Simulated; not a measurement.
# Al2S4Hg, a composed functional: a self-consistent calculation at fixed positions

Program: an electronic-structure code (development build), plane waves with its own PAW datasets. The cell is a crystal's, with a point defect. It was generated, and needn't be a real material.

## Input

Lengths are in Å, energies in eV and positions fractional. Keys for the starting density, mixing and convergence are left out.

```yaml
crystal:
  lattice:
    - [-0.003634, 5.390905, 0.031813]
    - [5.382757, -0.003634, 0.007837]
    - [2.682236, 2.663897, -5.020597]
  atoms:
    - { symbol: Al, position: [0.492078, 0.459347, 0.034749] }
    - { symbol: S, position: [0.043414, 0.033282, 0.943757] }
    - { symbol: Al, position: [0.777733, 0.305552, 0.486816] }
    - { symbol: S, position: [0.369554, 0.445776, 0.713232] }
    - { symbol: S, position: [0.484144, 0.121731, 0.324482] }
    - { symbol: Hg, position: [0.86087, 0.814634, 0.754214] }
    - { symbol: S, position: [0.097131, 0.585965, 0.280358] }
kpoints:
  mp_grid: { grid: [4, 4, 4], shift: [0.0, 0.0, 0.5] }
magnetization:
  spin_polarized: false
scf:
  occupations: { method: fermi_dirac }
  lower_state_search: "off"
hamiltonian:
  pseudopotentials: { kind: paw }
  xc: { exchange: { rpw86: 0.1, rpbe: 0.9 }, correlation: pbe }
total_charge: 2
basis:
  ecutwfc: 420
```

## Result

- Free energy: -18555.3752 eV per cell, -2650.7679 eV per atom (its zero depends on the PAW datasets)
- Energy extrapolated to zero smearing: -18555.3264 eV per cell
- Valence electrons: 48
- k-points at the start of the run: 32
- Spin: not polarised

Electrons near each atom are the smooth valence density's integral over a sphere (radii in Å: Al 1.40, S 1.32, Hg 1.40). The spheres may overlap, only waves up to 11 Å⁻¹ are summed, and the values aren't ionic charges.

| Atom | Electrons |
|---|---|
| Al 1 | 2.89 |
| S 2 | 4.98 |
| Al 3 | 2.56 |
| S 4 | 5.15 |
| S 5 | 5.28 |
| Hg 6 | 18.64 |
| S 7 | 5.45 |

Long-wave Fourier components of the smooth valence density, as its integral over the cell times exp(-iG·r), in electrons:

| h k l | d, Å | Re | Im |
|---|---|---|---|
| 0 0 1 | 5.040 | 0.66 | 13.4 |
| 1 0 0 | 4.777 | 9.48 | 6.66 |
| 0 1 0 | 4.754 | 3.96 | 10.1 |
| 0 1 1 | 4.742 | -10.6 | 6.89 |
| 1 0 1 | 4.730 | -7.40 | 8.84 |
| 1 -1 0 | 3.812 | 14.7 | -5.63 |
| 1 1 1 | 3.806 | -6.28 | -3.22 |
| 1 1 0 | 3.053 | -4.89 | 16.5 |
| 1 -1 -1 | 3.049 | 3.60 | -19.1 |
| 1 -1 1 | 3.031 | 5.21 | 19.8 |
| 1 1 2 | 3.022 | 8.58 | -18.9 |
| 1 0 -1 | 2.867 | 11.7 | -6.90 |
| 0 1 -1 | 2.854 | 12.8 | -3.25 |
| 0 1 2 | 2.847 | -0.61 | -7.80 |

This state isn't known to be the ground state.
